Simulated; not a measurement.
# Al4I2La4, PBE: a self-consistent calculation at fixed positions

Program: an electronic-structure code (development build), plane waves with its own PAW datasets. The cell is strained, with displaced atoms. It was generated, and needn't be a real material.

## Input

Lengths are in Å, energies in eV and positions fractional. Keys for the starting density, mixing and convergence are left out.

```yaml
crystal:
  lattice:
    - [4.309601, -0.05736, 0.096529]
    - [-2.204476, 3.745592, -0.00442]
    - [0.388716, 0.203872, 17.98109]
  atoms:
    - { symbol: Al, position: [0.636086, 0.309171, 0.003846] }
    - { symbol: Al, position: [0.359672, 0.646488, 0.520474] }
    - { symbol: Al, position: [0.686783, 0.346273, 0.490588] }
    - { symbol: Al, position: [0.327628, 0.621601, 0.997161] }
    - { symbol: I, position: [0.402645, 0.70237, 0.256205] }
    - { symbol: I, position: [0.682159, 0.31251, 0.756453] }
    - { symbol: La, position: [0.021474, 0.011264, 0.116985] }
    - { symbol: La, position: [0.047605, 0.0183, 0.61504] }
    - { symbol: La, position: [0.000751, 0.02323, 0.379538] }
    - { symbol: La, position: [0.009896, 0.036812, 0.877251] }
kpoints:
  mp_grid: { grid: [5, 5, 1], shift: [0.5, 0.0, 0.0] }
magnetization:
  spin_polarized: false
scf:
  occupations: { method: fermi_dirac }
  lower_state_search: "off"
hamiltonian:
  pseudopotentials: { kind: paw }
  xc: pbe
basis:
  ecutwfc: 420
```

## Result

- Free energy: -42183.2164 eV per cell, -4218.3216 eV per atom (its zero depends on the PAW datasets)
- Energy extrapolated to zero smearing: -42183.1430 eV per cell
- Valence electrons: 90
- k-points at the start of the run: 13
- Spin: not polarised

Electrons near each atom are the smooth valence density's integral over a sphere (radii in Å: Al 1.40, I 1.40, La 1.40). The spheres may overlap, only waves up to 11 Å⁻¹ are summed, and the values aren't ionic charges.

| Atom | Electrons |
|---|---|
| Al 1 | 2.32 |
| Al 2 | 2.33 |
| Al 3 | 2.28 |
| Al 4 | 2.32 |
| I 5 | 15.15 |
| I 6 | 15.15 |
| La 7 | 8.23 |
| La 8 | 8.26 |
| La 9 | 8.21 |
| La 10 | 8.22 |

Long-wave Fourier components of the smooth valence density, as the integral over the cell of the density times exp(-iG·r), in electrons:

| h k l | d, Å | Re | Im |
|---|---|---|---|
| 0 0 1 | 17.964 | -0.14 | 0.20 |
| 0 0 2 | 8.982 | -18.2 | 2.26 |
| 0 0 3 | 5.988 | -0.39 | 0.34 |
| 0 0 4 | 4.491 | 5.35 | -6.57 |
| 1 -1 0 | 3.770 | 8.33 | 3.24 |
| 0 1 0 | 3.715 | 10.9 | -3.00 |
| 1 -1 1 | 3.710 | 19.7 | -4.76 |
| 1 0 0 | 3.682 | 4.27 | 1.34 |
| 1 -1 -1 | 3.670 | -20.0 | 4.25 |
| 0 1 1 | 3.656 | 22.2 | -2.36 |
| 1 0 1 | 3.643 | -16.2 | 5.38 |
| 0 1 -1 | 3.621 | -22.2 | -0.08 |
| 0 0 5 | 3.593 | 0.71 | 0.23 |
| 1 0 -1 | 3.572 | 16.2 | -3.73 |

This state isn't known to be the ground state.
